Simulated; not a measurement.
# Eu2Ge2Cd2S8Mg, PBE: a self-consistent calculation at fixed positions

Program: an electronic-structure code (development build), plane waves with its own PAW datasets. The cell is a crystal's, with a point defect. It was generated, and needn't be a real material.

## Input

Lengths are in Å, energies in eV and positions fractional. Keys for the starting density, mixing and convergence are left out.

```yaml
crystal:
  lattice:
    - [-10.39746, -0.021525, -0.112771]
    - [0.024654, -5.113919, 3.296344]
    - [0.045989, 5.138253, 3.334847]
  atoms:
    - { symbol: Eu, position: [0.005014, 0.004189, 0.008634] }
    - { symbol: Eu, position: [0.496232, 0.982144, 0.045119] }
    - { symbol: Ge, position: [0.756103, 0.721584, 0.305333] }
    - { symbol: Ge, position: [0.255808, 0.274243, 0.711123] }
    - { symbol: Cd, position: [0.734871, 0.389431, 0.737433] }
    - { symbol: Cd, position: [0.255383, 0.737752, 0.400779] }
    - { symbol: S, position: [0.931988, 0.540934, 0.091927] }
    - { symbol: S, position: [0.079053, 0.076925, 0.531506] }
    - { symbol: S, position: [0.588854, 0.535723, 0.100524] }
    - { symbol: S, position: [0.411588, 0.082283, 0.537441] }
    - { symbol: S, position: [0.762517, 0.059657, 0.276926] }
    - { symbol: S, position: [0.260946, 0.276376, 0.110384] }
    - { symbol: S, position: [0.761789, 0.815692, 0.70848] }
    - { symbol: S, position: [0.256199, 0.680271, 0.843686] }
    - { symbol: Mg, position: [0.224817, 0.101313, 0.347199] }
kpoints:
  mp_grid: { grid: [2, 3, 3], shift: [0.5, 0.5, 0.5] }
magnetization:
  spin_polarized: false
scf:
  occupations: { method: fermi_dirac }
  lower_state_search: "off"
hamiltonian:
  pseudopotentials: { kind: paw }
  xc: pbe
basis:
  ecutwfc: 420
```

## Result

- Free energy: -51764.1372 eV per cell, -3450.9425 eV per atom (its zero depends on the PAW datasets)
- Energy extrapolated to zero smearing: -51763.1890 eV per cell
- Valence electrons: 160
- k-points at the start of the run: 9
- Spin: not polarised

Electrons near each atom are the smooth valence density's integral over a sphere (radii in Å: Eu 1.40, Ge 1.40, Cd 1.40, S 1.32, Mg 1.40). The spheres may overlap, only waves up to 11 Å⁻¹ are summed, and the values aren't ionic charges.

| Atom | Electrons |
|---|---|
| Eu 1 | 14.70 |
| Eu 2 | 14.70 |
| Ge 3 | 13.48 |
| Ge 4 | 13.79 |
| Cd 5 | 18.62 |
| Cd 6 | 18.82 |
| S 7 | 5.29 |
| S 8 | 5.64 |
| S 9 | 5.42 |
| S 10 | 5.67 |
| S 11 | 5.44 |
| S 12 | 5.47 |
| S 13 | 5.29 |
| S 14 | 5.31 |
| Mg 15 | 10.71 |

Long-wave Fourier components of the smooth valence density, as its integral over the cell times exp(-iG·r), in electrons:

| h k l | d, Å | Re | Im |
|---|---|---|---|
| 1 0 0 | 10.396 | -0.12 | -10.8 |
| 0 0 1 | 5.586 | 2.32 | -6.87 |
| 0 1 0 | 5.549 | 18.4 | 2.15 |
| 2 0 0 | 5.198 | -47.9 | -1.13 |
| 0 1 -1 | 5.126 | -22.3 | 13.1 |
| 1 0 -1 | 4.963 | 6.81 | 15.7 |
| 1 -1 0 | 4.927 | 9.48 | -18.1 |
| 1 0 1 | 4.880 | -6.83 | 15.1 |
| 1 1 0 | 4.863 | -3.64 | -19.5 |
| 1 1 -1 | 4.605 | -5.99 | -4.90 |
| 1 -1 1 | 4.590 | 9.53 | 3.02 |
| 2 0 -1 | 3.844 | 42.3 | 6.41 |
| 2 -1 0 | 3.824 | 34.1 | 3.46 |
| 2 0 1 | 3.767 | 44.2 | -6.43 |

This state isn't known to be the ground state.
